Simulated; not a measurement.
# SrNiPr2I5, PBE: a self-consistent calculation at fixed positions

Program: an electronic-structure code (development build), plane waves with its own PAW datasets. The cell is a known structure type with other elements put in, then strained and with its atoms displaced. It was generated, and needn't be a real material.

## Input

Lengths are in Å, energies in eV and positions fractional. Keys for the starting density, mixing and convergence are left out.

```yaml
crystal:
  lattice:
    - [0.01491, 7.700921, 0.01972]
    - [4.953897, 0.009589, 0.01403]
    - [2.462999, 3.835908, -7.570852]
  atoms:
    - { symbol: Sr, position: [0.003736, 0.999283, 0.999988] }
    - { symbol: Ni, position: [0.492351, 0.502168, 0.001201] }
    - { symbol: Pr, position: [0.712972, 0.235185, 0.589565] }
    - { symbol: Pr, position: [0.300765, 0.816666, 0.408158] }
    - { symbol: I, position: [0.102399, 0.354597, 0.298178] }
    - { symbol: I, position: [0.576558, 0.340256, 0.300909] }
    - { symbol: I, position: [0.880866, 0.652257, 0.712609] }
    - { symbol: I, position: [0.421032, 0.664273, 0.696099] }
    - { symbol: I, position: [0.503399, 0.000949, 0.987188] }
kpoints:
  mp_grid: { grid: [3, 4, 3], shift: [0.0, 0.5, 0.0] }
magnetization:
  spin_polarized: false
scf:
  occupations: { method: fermi_dirac }
  lower_state_search: "off"
hamiltonian:
  pseudopotentials: { kind: paw }
  xc: pbe
basis:
  ecutwfc: 420
```

## Result

- Free energy: -60821.9390 eV per cell, -6757.9932 eV per atom (its zero depends on the PAW datasets)
- Energy extrapolated to zero smearing: -60821.3498 eV per cell
- Valence electrons: 139
- k-points at the start of the run: 18
- Spin: not polarised

Electrons near each atom are the smooth valence density's integral over a sphere (radii in Å: Sr 1.40, Ni 1.38, Pr 1.40, I 1.40). The spheres may overlap, only waves up to 11 Å⁻¹ are summed, and the values aren't ionic charges.

| Atom | Electrons |
|---|---|
| Sr 1 | 7.91 |
| Ni 2 | 17.63 |
| Pr 3 | 10.57 |
| Pr 4 | 10.53 |
| I 5 | 15.19 |
| I 6 | 15.19 |
| I 7 | 15.16 |
| I 8 | 15.18 |
| I 9 | 15.29 |

Long-wave Fourier components of the smooth valence density, as its integral over the cell times exp(-iG·r), in electrons:

| h k l | d, Å | Re | Im |
|---|---|---|---|
| 0 0 1 | 7.588 | 4.02 | 1.18 |
| 1 0 0 | 6.881 | -33.4 | 0.60 |
| 1 0 1 | 6.853 | -33.0 | -1.65 |
| 0 1 0 | 4.717 | -21.5 | -0.03 |
| 0 1 1 | 4.701 | -24.2 | 1.52 |
| 1 0 -1 | 4.238 | -3.30 | 0.58 |
| 1 0 2 | 4.218 | -7.53 | -2.41 |
| 1 1 1 | 4.173 | -1.06 | 2.86 |
| 1 -1 0 | 4.159 | -3.94 | -0.81 |
| 2 0 1 | 3.850 | 0.48 | -2.00 |
| 0 0 2 | 3.794 | -0.76 | 2.83 |
| 1 1 0 | 3.668 | 18.2 | -2.67 |
| 1 -1 1 | 3.650 | 20.3 | 1.61 |
| 1 1 2 | 3.645 | 19.4 | -4.77 |

This state isn't known to be the ground state.
